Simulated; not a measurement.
# IAs4O6La, PBE: a self-consistent calculation at fixed positions

Program: an electronic-structure code (development build), plane waves with its own PAW datasets. The cell is a known structure type with other elements put in, at an estimated volume. It was generated, and needn't be a real material.

## Input

Lengths are in Å, energies in eV and positions fractional. Keys for the starting density, mixing and convergence are left out.

```yaml
crystal:
  lattice:
    - [2.651802, 4.593055, 0.0]
    - [-2.651802, 4.593055, 0.0]
    - [0.0, 0.0, 9.208244]
  atoms:
    - { symbol: I, position: [0.0, 0.0, 0.0] }
    - { symbol: As, position: [0.3333, 0.3334, 0.21503] }
    - { symbol: As, position: [0.6666, 0.6667, 0.21503] }
    - { symbol: As, position: [0.3333, 0.3334, 0.78497] }
    - { symbol: As, position: [0.6667, 0.6667, 0.78497] }
    - { symbol: O, position: [0.5, 0.5, 0.3209] }
    - { symbol: O, position: [0.5, 0.0, 0.3209] }
    - { symbol: O, position: [0.0, 0.5, 0.3209] }
    - { symbol: O, position: [0.0, 0.5, 0.6791] }
    - { symbol: O, position: [0.5, 0.0, 0.6791] }
    - { symbol: O, position: [0.5, 0.5, 0.6791] }
    - { symbol: La, position: [0.0, 0.0, 0.5] }
kpoints:
  mp_grid: { grid: [4, 4, 2], shift: [0.0, 0.0, 0.5] }
magnetization:
  spin_polarized: false
scf:
  occupations: { method: fermi_dirac, width: 0.0182 }
  lower_state_search: "off"
hamiltonian:
  pseudopotentials: { kind: paw }
  xc: pbe
basis:
  ecutwfc: 420
```

## Result

- Free energy: -36590.2935 eV per cell, -3049.1911 eV per atom (its zero depends on the PAW datasets)
- Energy extrapolated to zero smearing: -36590.2859 eV per cell
- Valence electrons: 124
- k-points at the start of the run: 10
- Spin: not polarised

Electrons near each atom are the smooth valence density's integral over a sphere (radii in Å: I 1.40, As 1.40, O 0.95, La 1.40). The spheres may overlap, only waves up to 11 Å⁻¹ are summed, and the values aren't ionic charges.

| Atom | Electrons |
|---|---|
| I 1 | 15.08 |
| As 2 | 15.00 |
| As 3 | 15.00 |
| As 4 | 15.00 |
| As 5 | 15.00 |
| O 6 | 5.78 |
| O 7 | 5.78 |
| O 8 | 5.78 |
| O 9 | 5.78 |
| O 10 | 5.78 |
| O 11 | 5.78 |
| La 12 | 8.06 |

Long-wave Fourier components of the smooth valence density, as its integral over the cell times exp(-iG·r), in electrons:

| h k l | d, Å | Re | Im |
|---|---|---|---|
| 0 0 1 | 9.208 | 3.82 | 0.00 |
| 0 0 2 | 4.604 | -43.6 | 0.00 |
| 0 1 0 | 4.593 | -15.0 | 0.01 |
| 1 0 0 | 4.593 | -15.0 | 0.00 |
| 1 1 0 | 4.593 | -15.0 | 0.00 |
| 0 1 1 | 4.110 | 5.86 | 0.00 |
| 0 1 -1 | 4.110 | 5.86 | 0.00 |
| 1 0 1 | 4.110 | 5.86 | 0.01 |
| 1 0 -1 | 4.110 | 5.87 | -0.01 |
| 1 1 1 | 4.110 | 5.86 | -0.01 |
| 1 1 -1 | 4.110 | 5.87 | 0.01 |
| 0 1 2 | 3.252 | 39.9 | -0.01 |
| 0 1 -2 | 3.252 | 39.9 | -0.01 |
| 1 0 2 | 3.252 | 39.9 | 0.01 |

This state isn't known to be the ground state.
